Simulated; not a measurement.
# Mg2Se6AsP, a composed functional: a self-consistent calculation at fixed positions

Program: an electronic-structure code (development build), plane waves with its own PAW datasets. The cell is a crystal's, with a point defect. It was generated, and needn't be a real material.

## Input

Lengths are in Å, energies in eV and positions fractional. Keys for the starting density, mixing and convergence are left out.

```yaml
crystal:
  lattice:
    - [6.817508, 0.192797, 0.088591]
    - [-3.241786, 5.334944, -0.136554]
    - [-0.018192, -3.732868, 7.015283]
  atoms:
    - { symbol: Mg, position: [0.131024, 0.302496, 0.502011] }
    - { symbol: Mg, position: [0.821436, 0.681968, 0.470097] }
    - { symbol: Se, position: [0.356355, 0.138455, 0.215666] }
    - { symbol: Se, position: [0.065312, 0.486038, 0.247551] }
    - { symbol: Se, position: [0.719785, 0.80782, 0.206822] }
    - { symbol: Se, position: [0.591611, 0.875517, 0.775661] }
    - { symbol: Se, position: [0.940063, 0.482291, 0.718802] }
    - { symbol: Se, position: [0.28699, 0.157109, 0.748427] }
    - { symbol: As, position: [0.467379, 0.911828, 0.340873] }
    - { symbol: P, position: [0.516381, 0.060802, 0.646072] }
kpoints:
  mp_grid: { grid: [3, 4, 3], shift: [0.0, 0.5, 0.0] }
magnetization:
  spin_polarized: false
scf:
  occupations: { method: fermi_dirac }
  lower_state_search: "off"
hamiltonian:
  pseudopotentials: { kind: paw }
  xc: { exchange: { rpw86: 0.56, rpbe: 0.44 }, correlation: pbe }
basis:
  ecutwfc: 420
```

## Result

- Free energy: -42448.2374 eV per cell, -4244.8237 eV per atom (its zero depends on the PAW datasets)
- Energy extrapolated to zero smearing: -42448.2367 eV per cell
- Valence electrons: 136
- k-points at the start of the run: 18
- Spin: not polarised

Electrons near each atom are the smooth valence density's integral over a sphere (radii in Å: Mg 1.40, Se 1.40, As 1.40, P 1.39). The spheres may overlap, only waves up to 11 Å⁻¹ are summed, and the values aren't ionic charges.

| Atom | Electrons |
|---|---|
| Mg 1 | 8.92 |
| Mg 2 | 8.73 |
| Se 3 | 14.92 |
| Se 4 | 14.95 |
| Se 5 | 15.06 |
| Se 6 | 15.17 |
| Se 7 | 14.96 |
| Se 8 | 15.27 |
| As 9 | 14.40 |
| P 10 | 5.48 |

Long-wave Fourier components of the smooth valence density, as its integral over the cell times exp(-iG·r), in electrons:

| h k l | d, Å | Re | Im |
|---|---|---|---|
| 0 0 1 | 6.949 | -21.1 | -9.45 |
| 1 0 0 | 5.709 | -6.97 | -4.60 |
| 1 -1 0 | 5.368 | -10.5 | 4.51 |
| 0 1 -1 | 5.292 | -6.90 | 2.61 |
| 1 0 -1 | 5.139 | -4.27 | -1.86 |
| 1 -1 1 | 5.030 | 8.31 | -2.71 |
| 0 1 0 | 4.744 | 10.8 | 2.80 |
| 1 0 1 | 3.925 | -9.69 | 4.73 |
| 0 1 -2 | 3.823 | -1.93 | -7.50 |
| 1 -1 -1 | 3.745 | 0.48 | 0.63 |
| 0 0 2 | 3.474 | -57.5 | -2.11 |
| 1 -1 2 | 3.415 | 8.85 | -7.93 |
| 2 -1 0 | 3.403 | -22.5 | 1.95 |
| 1 0 -2 | 3.401 | 11.7 | 15.9 |

This state isn't known to be the ground state.
